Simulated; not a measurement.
# PGe, a composed functional: a self-consistent calculation at fixed positions

Program: an electronic-structure code (development build), plane waves with its own PAW datasets. The cell is a known structure type with other elements put in, at an estimated volume. It was generated, and needn't be a real material.

## Input

Lengths are in Å, energies in eV and positions fractional. Keys for the starting density, mixing and convergence are left out.

```yaml
crystal:
  lattice:
    - [0.0, 3.586044, 0.0]
    - [3.586044, 0.0, 0.0]
    - [1.793022, 1.793022, -2.814779]
  atoms:
    - { symbol: P, position: [0.414, 0.414, 0.172] }
    - { symbol: Ge, position: [0.0, 0.0, 0.0] }
kpoints:
  mp_grid: { grid: [4, 4, 4], shift: [0, 0, 0] }
magnetization:
  spin_polarized: false
scf:
  occupations: { method: fermi_dirac, width: 0.0779 }
hamiltonian:
  pseudopotentials: { kind: paw }
  xc: { exchange: pbe, correlation: pbe, exx: { coeff: 0.255 } }
basis:
  ecutwfc: 420
```

## Result

The hybrid ran on the mesh above. Its free energy and density were then corrected to a 6×6×6 mesh, by adding the change that a PBE run showed between the two meshes.

- Free energy: -5051.9457 eV per cell, -2525.9729 eV per atom (its zero depends on the PAW datasets)
- Valence electrons: 19
- k-points at the start of the run: 13
- Spin: not polarised

Electrons near each atom are the smooth valence density's integral over a sphere (radii in Å: P 1.39, Ge 1.40). The spheres may overlap, only waves up to 11 Å⁻¹ are summed, and the values aren't ionic charges.

| Atom | Electrons |
|---|---|
| P 1 | 4.63 |
| Ge 2 | 12.95 |

Long-wave Fourier components of the smooth valence density, as its integral over the cell times exp(-iG·r), in electrons:

| h k l | d, Å | Re | Im |
|---|---|---|---|
| 0 1 0 | 3.025 | 8.13 | -0.92 |
| 0 1 1 | 3.025 | 8.13 | 0.92 |
| 1 0 0 | 3.025 | 8.13 | -0.92 |
| 1 0 1 | 3.025 | 8.13 | 0.92 |
| 0 0 1 | 2.815 | 9.98 | -1.37 |
| 1 1 1 | 2.536 | 9.78 | 0.00 |
| 1 -1 0 | 2.536 | 9.78 | 0.00 |
| 1 1 0 | 1.884 | 6.98 | 0.11 |
| 1 1 2 | 1.884 | 6.98 | -0.11 |
| 1 -1 1 | 1.884 | 6.98 | -0.11 |
| 1 -1 -1 | 1.884 | 6.98 | 0.11 |
| 0 2 1 | 1.793 | 6.68 | 0.00 |
| 2 0 1 | 1.793 | 6.68 | 0.00 |
| 0 1 2 | 1.663 | 6.17 | -0.15 |

This state isn't known to be the ground state.
